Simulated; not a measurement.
# Ta4Co2Se10, PBEsol: a self-consistent calculation at fixed positions

Program: an electronic-structure code (development build), plane waves with its own PAW datasets. The cell is a known structure type with other elements put in, then strained and with its atoms displaced. It was generated, and needn't be a real material.

## Input

Lengths are in Å, energies in eV and positions fractional. Keys for the starting density, mixing and convergence are left out.

```yaml
crystal:
  lattice:
    - [3.475678, 0.024711, -0.030921]
    - [0.042053, 5.926452, -0.058506]
    - [-0.284651, -0.156186, 15.876995]
  atoms:
    - { symbol: Ta, position: [0.777696, 0.489945, 0.893796] }
    - { symbol: Ta, position: [0.767188, 0.542229, 0.605513] }
    - { symbol: Ta, position: [0.206175, 0.524367, 0.102262] }
    - { symbol: Ta, position: [0.235511, 0.478799, 0.404327] }
    - { symbol: Co, position: [0.281295, 0.541348, 0.760092] }
    - { symbol: Co, position: [0.808041, 0.482205, 0.26575] }
    - { symbol: Se, position: [0.231933, 0.241394, 0.977662] }
    - { symbol: Se, position: [0.22931, 0.243988, 0.529285] }
    - { symbol: Se, position: [0.741231, 0.784555, 0.055302] }
    - { symbol: Se, position: [0.82838, 0.778403, 0.465554] }
    - { symbol: Se, position: [0.230031, 0.86659, 0.859842] }
    - { symbol: Se, position: [0.206741, 0.867573, 0.643837] }
    - { symbol: Se, position: [0.675111, 0.193247, 0.140899] }
    - { symbol: Se, position: [0.71734, 0.161383, 0.330886] }
    - { symbol: Se, position: [0.703196, 0.270526, 0.743373] }
    - { symbol: Se, position: [0.356876, 0.738405, 0.248091] }
kpoints:
  mp_grid: { grid: [5, 3, 2], shift: [0.0, 0.0, 0.0] }
magnetization:
  spin_polarized: false
scf:
  occupations: { method: cold, width: 0.1741 }
  lower_state_search: "off"
hamiltonian:
  pseudopotentials: { kind: paw }
  xc: pbesol
basis:
  ecutwfc: 420
```

## Result

- Free energy: -103660.2375 eV per cell, -6478.7648 eV per atom (its zero depends on the PAW datasets)
- Energy extrapolated to zero smearing: -103660.2397 eV per cell
- Valence electrons: 246
- k-points at the start of the run: 16
- Spin: not polarised

Electrons near each atom are the smooth valence density's integral over a sphere (radii in Å: Ta 1.40, Co 1.39, Se 1.40). The spheres may overlap, only waves up to 11 Å⁻¹ are summed, and the values aren't ionic charges.

| Atom | Electrons |
|---|---|
| Ta 1 | 10.95 |
| Ta 2 | 11.03 |
| Ta 3 | 11.31 |
| Ta 4 | 11.15 |
| Co 5 | 16.85 |
| Co 6 | 17.10 |
| Se 7 | 15.16 |
| Se 8 | 15.15 |
| Se 9 | 15.24 |
| Se 10 | 15.12 |
| Se 11 | 14.87 |
| Se 12 | 14.98 |
| Se 13 | 15.01 |
| Se 14 | 15.07 |
| Se 15 | 15.15 |
| Se 16 | 15.16 |

Long-wave Fourier components of the smooth valence density, as its integral over the cell times exp(-iG·r), in electrons:

| h k l | d, Å | Re | Im |
|---|---|---|---|
| 0 0 1 | 15.872 | 0.72 | -4.18 |
| 0 0 2 | 7.936 | -12.6 | -2.97 |
| 0 1 0 | 5.925 | -36.6 | -0.17 |
| 0 1 -1 | 5.587 | 4.49 | -4.12 |
| 0 1 1 | 5.516 | -2.65 | 0.00 |
| 0 0 3 | 5.290 | 0.27 | -2.06 |
| 0 1 -2 | 4.793 | 14.4 | 3.07 |
| 0 1 2 | 4.704 | 21.6 | -4.92 |
| 0 1 -3 | 3.985 | 7.26 | -11.5 |
| 0 0 4 | 3.968 | 13.6 | -15.2 |
| 0 1 3 | 3.909 | -2.39 | -2.89 |
| 1 0 0 | 3.474 | 1.12 | -0.75 |
| 1 0 -1 | 3.413 | -42.0 | -6.47 |
| 1 0 1 | 3.375 | 24.8 | 4.41 |

This state isn't known to be the ground state.
